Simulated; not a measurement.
# B6Eu, r2SCAN +U: a self-consistent calculation at fixed positions

Program: an electronic-structure code (development build), plane waves with its own PAW datasets. The cell is a known structure type with other elements put in, at an estimated volume. It was generated, and needn't be a real material.

## Input

Lengths are in Å, energies in eV and positions fractional. Keys for the starting density, mixing and convergence are left out.

```yaml
crystal:
  lattice:
    - [4.19910042, 0.0, 0.0]
    - [0.0, 4.19910042, 0.0]
    - [0.0, 0.0, 4.19910042]
  atoms:
    - { symbol: B, position: [0.197, 0.5, 0.5] }
    - { symbol: B, position: [0.5, 0.197, 0.5] }
    - { symbol: B, position: [0.803, 0.5, 0.5] }
    - { symbol: B, position: [0.5, 0.803, 0.5] }
    - { symbol: B, position: [0.5, 0.5, 0.197] }
    - { symbol: B, position: [0.5, 0.5, 0.803] }
    - { symbol: Eu, position: [0.0, 0.0, 0.0] }
kpoints:
  mp_grid: { grid: [4, 4, 4], shift: [0.5, 0.5, 0.5] }
magnetization:
  spin_polarized: true
scf:
  occupations: { method: fermi_dirac }
hamiltonian:
  pseudopotentials: { kind: paw }
  xc: r2scan
  hubbard:
    projectors: all-electron-ortho-atomic
    sites: [{ species: Eu, l: f, u_eff: 3.95 }]
basis:
  ecutwfc: 500
```

## Result

- Free energy: -9723.0067 eV per cell, -1389.0010 eV per atom (its zero depends on the PAW datasets)
- Energy extrapolated to zero smearing: -9723.0056 eV per cell
- Valence electrons: 35
- k-points at the start of the run: 4
- Spin: collinear
- Total spin moment of the cell: about 7.0 μB

Electrons near each atom are the smooth valence density's integral over a sphere (radii in Å: B 1.15, Eu 1.40). The spheres may overlap, only waves up to 11 Å⁻¹ are summed, and the values aren't ionic charges. The spin moments are the program's own, from other spheres that don't overlap.

| Atom | Electrons | Spin moment, μB |
|---|---|---|
| B 1 | 3.47 | 0.00 |
| B 2 | 3.47 | 0.00 |
| B 3 | 3.47 | 0.00 |
| B 4 | 3.47 | 0.00 |
| B 5 | 3.47 | 0.00 |
| B 6 | 3.47 | 0.00 |
| Eu 7 | 14.83 | 6.88 |

Eigenvalues of the Hubbard occupation matrices (spin up; spin down):

- Eu 7 4f: 0.98 0.98 0.98 0.99 0.99 0.99 1.00; 0.00 0.00 0.00 0.00 0.00 0.00 0.00

Long-wave Fourier components of the smooth valence density, as its integral over the cell times exp(-iG·r), in electrons:

| h k l | d, Å | Re | Im |
|---|---|---|---|
| 0 0 1 | 4.199 | 5.43 | 0.00 |
| 0 1 0 | 4.199 | 5.43 | 0.00 |
| 1 0 0 | 4.199 | 5.43 | 0.00 |
| 0 1 1 | 2.969 | 10.6 | 0.00 |
| 0 1 -1 | 2.969 | 10.6 | 0.00 |
| 1 0 1 | 2.969 | 10.6 | 0.00 |
| 1 0 -1 | 2.969 | 10.6 | 0.00 |
| 1 1 0 | 2.969 | 10.6 | 0.00 |
| 1 -1 0 | 2.969 | 10.6 | 0.00 |
| 1 1 1 | 2.424 | 9.91 | 0.00 |
| 1 1 -1 | 2.424 | 9.91 | 0.00 |
| 1 -1 1 | 2.424 | 9.91 | 0.00 |
| 1 -1 -1 | 2.424 | 9.91 | 0.00 |
| 0 0 2 | 2.100 | 8.05 | 0.00 |

This state isn't known to be the ground state.
